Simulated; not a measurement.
# Co8Fe8, PBE: a self-consistent calculation at fixed positions

Program: an electronic-structure code (development build), plane waves with its own PAW datasets. The cell is disordered. It was generated, and needn't be a real material.

## Input

Lengths are in Å, energies in eV and positions fractional. Keys for the starting density, mixing and convergence are left out.

```yaml
crystal:
  lattice:
    - [5.788865, 0.884463, -0.818477]
    - [-0.592811, 6.159412, 0.610261]
    - [0.42865, 0.959524, 5.651253]
  atoms:
    - { symbol: Co, position: [0.942422, 0.336154, 0.835457] }
    - { symbol: Co, position: [0.597006, 0.961499, 0.999826] }
    - { symbol: Co, position: [0.92072, 0.373808, 0.420963] }
    - { symbol: Co, position: [0.640898, 0.226612, 0.218679] }
    - { symbol: Co, position: [0.163383, 0.5149, 0.112757] }
    - { symbol: Co, position: [0.479956, 0.55439, 0.342176] }
    - { symbol: Co, position: [0.772241, 0.698325, 0.523668] }
    - { symbol: Co, position: [0.475116, 0.46366, 0.865795] }
    - { symbol: Fe, position: [0.774658, 0.607341, 0.048725] }
    - { symbol: Fe, position: [0.421315, 0.903823, 0.430214] }
    - { symbol: Fe, position: [0.505282, 0.198633, 0.614312] }
    - { symbol: Fe, position: [0.16343, 0.6276, 0.606177] }
    - { symbol: Fe, position: [0.269039, 0.160011, 0.067984] }
    - { symbol: Fe, position: [0.957133, 0.933128, 0.202581] }
    - { symbol: Fe, position: [0.238265, 0.868561, 0.865489] }
    - { symbol: Fe, position: [0.871663, 0.003109, 0.675915] }
kpoints:
  mp_grid: { grid: [3, 3, 3], shift: [0.0, 0.5, 0.0] }
magnetization:
  spin_polarized: false
scf:
  occupations: { method: fermi_dirac }
  lower_state_search: "off"
hamiltonian:
  pseudopotentials: { kind: paw }
  xc: pbe
basis:
  ecutwfc: 420
```

## Result

- Free energy: -76841.3553 eV per cell, -4802.5847 eV per atom (its zero depends on the PAW datasets)
- Energy extrapolated to zero smearing: -76840.6381 eV per cell
- Valence electrons: 264
- k-points at the start of the run: 14
- Spin: not polarised

Electrons near each atom are the smooth valence density's integral over a sphere (radii in Å: Co 1.39, Fe 1.40). The spheres may overlap, only waves up to 11 Å⁻¹ are summed, and the values aren't ionic charges.

| Atom | Electrons |
|---|---|
| Co 1 | 16.72 |
| Co 2 | 17.01 |
| Co 3 | 16.85 |
| Co 4 | 17.02 |
| Co 5 | 16.94 |
| Co 6 | 16.89 |
| Co 7 | 16.91 |
| Co 8 | 16.83 |
| Fe 9 | 15.93 |
| Fe 10 | 15.83 |
| Fe 11 | 15.77 |
| Fe 12 | 15.86 |
| Fe 13 | 16.04 |
| Fe 14 | 15.62 |
| Fe 15 | 15.76 |
| Fe 16 | 15.70 |

Long-wave Fourier components of the smooth valence density, as its integral over the cell times exp(-iG·r), in electrons:

| h k l | d, Å | Re | Im |
|---|---|---|---|
| 0 1 0 | 6.004 | -11.4 | -0.20 |
| 1 0 0 | 5.900 | -9.15 | 12.6 |
| 0 0 1 | 5.551 | 10.0 | -6.54 |
| 0 1 1 | 4.726 | 4.32 | -7.59 |
| 1 1 0 | 4.324 | -1.55 | 9.18 |
| 1 0 -1 | 4.149 | -6.94 | -22.6 |
| 1 -1 0 | 4.102 | -16.1 | -2.75 |
| 1 0 1 | 3.945 | 7.16 | -5.61 |
| 1 -1 -1 | 3.691 | 13.6 | 3.32 |
| 1 1 1 | 3.686 | -9.61 | 6.54 |
| 0 1 -1 | 3.637 | 6.67 | -17.5 |
| 1 1 -1 | 3.190 | -5.05 | -5.62 |
| 1 -1 1 | 3.010 | 9.26 | -7.89 |
| 0 2 0 | 3.002 | 26.7 | 3.90 |

This state isn't known to be the ground state.
